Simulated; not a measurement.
# S2Na, a composed functional: a self-consistent calculation at fixed positions

Program: an electronic-structure code (development build), plane waves with its own PAW datasets. The cell is a crystal's, with a point defect. It was generated, and needn't be a real material.

## Input

Lengths are in Å, energies in eV and positions fractional. Keys for the starting density, mixing and convergence are left out.

```yaml
crystal:
  lattice:
    - [1.595278, 2.906203, -0.00273]
    - [-1.727124, 2.982324, 0.029883]
    - [-0.024344, -1.930011, 6.942129]
  atoms:
    - { symbol: S, position: [0.611827, 0.595654, 0.820438] }
    - { symbol: Na, position: [0.85136, 0.828396, 0.493867] }
    - { symbol: S, position: [0.413324, 0.394238, 0.199811] }
kpoints:
  mp_grid: { grid: [6, 6, 3], shift: [0.0, 0.5, 0.5] }
magnetization:
  spin_polarized: false
scf:
  occupations: { method: gaussian, width: 0.2806 }
  lower_state_search: "off"
hamiltonian:
  pseudopotentials: { kind: paw }
  xc: { exchange: r2scan, correlation: pbe }
basis:
  ecutwfc: 500
```

## Result

- Free energy: -3298.6432 eV per cell, -1099.5477 eV per atom (its zero depends on the PAW datasets)
- Energy extrapolated to zero smearing: -3298.5654 eV per cell
- Valence electrons: 21
- k-points at the start of the run: 54
- Spin: not polarised

Electrons near each atom are the smooth valence density's integral over a sphere (radii in Å: S 1.32, Na 1.40). The spheres may overlap, only waves up to 11 Å⁻¹ are summed, and the values aren't ionic charges.

| Atom | Electrons |
|---|---|
| S 1 | 4.84 |
| Na 2 | 8.31 |
| S 3 | 4.89 |

Long-wave Fourier components of the smooth valence density, as its integral over the cell times exp(-iG·r), in electrons:

| h k l | d, Å | Re | Im |
|---|---|---|---|
| 0 0 1 | 6.950 | -4.43 | -0.57 |
| 0 0 2 | 3.475 | 2.40 | 1.12 |
| 0 1 0 | 2.928 | -0.83 | 5.70 |
| 1 1 -1 | 2.910 | -1.16 | -6.13 |
| 1 1 0 | 2.838 | -1.30 | 5.85 |
| 0 1 -1 | 2.821 | -2.09 | -5.52 |
| 1 0 0 | 2.806 | 0.17 | 5.52 |
| 1 0 -1 | 2.746 | -2.91 | -5.06 |
| 0 1 1 | 2.590 | -5.78 | -5.53 |
| 1 1 -2 | 2.553 | -5.26 | 5.56 |
| 1 0 1 | 2.479 | -6.15 | -4.67 |
| 1 1 1 | 2.414 | 5.74 | -5.70 |
| 0 1 -2 | 2.384 | 6.05 | 5.52 |
| 1 0 -2 | 2.359 | 6.70 | 4.66 |

This state isn't known to be the ground state.
